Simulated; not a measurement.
# LaB6, r2SCAN: a self-consistent calculation at fixed positions

Program: an electronic-structure code (development build), plane waves with its own PAW datasets. The cell is strained, with displaced atoms. It was generated, and needn't be a real material.

## Input

Lengths are in Å, energies in eV and positions fractional. Keys for the starting density, mixing and convergence are left out.

```yaml
crystal:
  lattice:
    - [4.138268, -0.120405, 0.016879]
    - [-0.120405, 4.109263, -0.027371]
    - [0.016879, -0.027371, 4.029252]
  atoms:
    - { symbol: La, position: [0.996407, 0.995515, 0.990175] }
    - { symbol: B, position: [0.192904, 0.493517, 0.488428] }
    - { symbol: B, position: [0.510017, 0.182126, 0.49977] }
    - { symbol: B, position: [0.790883, 0.478513, 0.504577] }
    - { symbol: B, position: [0.496024, 0.790825, 0.496363] }
    - { symbol: B, position: [0.470948, 0.515647, 0.212627] }
    - { symbol: B, position: [0.495409, 0.508812, 0.811329] }
kpoints:
  mp_grid: { grid: [4, 5, 5], shift: [0.0, 0.5, 0.5] }
magnetization:
  spin_polarized: false
scf:
  occupations: { method: fermi_dirac }
  lower_state_search: "off"
hamiltonian:
  pseudopotentials: { kind: paw }
  xc: r2scan
basis:
  ecutwfc: 500
```

## Result

- Free energy: -7207.6121 eV per cell, -1029.6589 eV per atom (its zero depends on the PAW datasets)
- Energy extrapolated to zero smearing: -7207.5904 eV per cell
- Valence electrons: 29
- k-points at the start of the run: 51
- Spin: not polarised

Electrons near each atom are the smooth valence density's integral over a sphere (radii in Å: La 1.40, B 1.15). The spheres may overlap, only waves up to 11 Å⁻¹ are summed, and the values aren't ionic charges.

| Atom | Electrons |
|---|---|
| La 1 | 8.23 |
| B 2 | 3.71 |
| B 3 | 3.61 |
| B 4 | 3.68 |
| B 5 | 3.86 |
| B 6 | 3.91 |
| B 7 | 3.62 |

Long-wave Fourier components of the smooth valence density, as its integral over the cell times exp(-iG·r), in electrons:

| h k l | d, Å | Re | Im |
|---|---|---|---|
| 1 0 0 | 4.133 | -0.77 | -0.16 |
| 0 1 0 | 4.104 | -0.65 | 0.26 |
| 0 0 1 | 4.029 | -0.79 | 0.13 |
| 1 -1 0 | 3.001 | 4.72 | 0.72 |
| 1 0 1 | 2.896 | 4.41 | 0.20 |
| 0 1 -1 | 2.894 | 4.56 | -0.05 |
| 1 0 -1 | 2.874 | 5.04 | -0.41 |
| 0 1 1 | 2.856 | 4.60 | 0.69 |
| 1 1 0 | 2.831 | 4.70 | 0.08 |
| 1 -1 1 | 2.424 | 5.06 | 0.09 |
| 1 -1 -1 | 2.389 | 4.19 | -0.17 |
| 1 1 -1 | 2.320 | 3.64 | 0.15 |
| 1 1 1 | 2.312 | 3.94 | 0.34 |
| 2 0 0 | 2.066 | 3.01 | 0.18 |

This state isn't known to be the ground state.
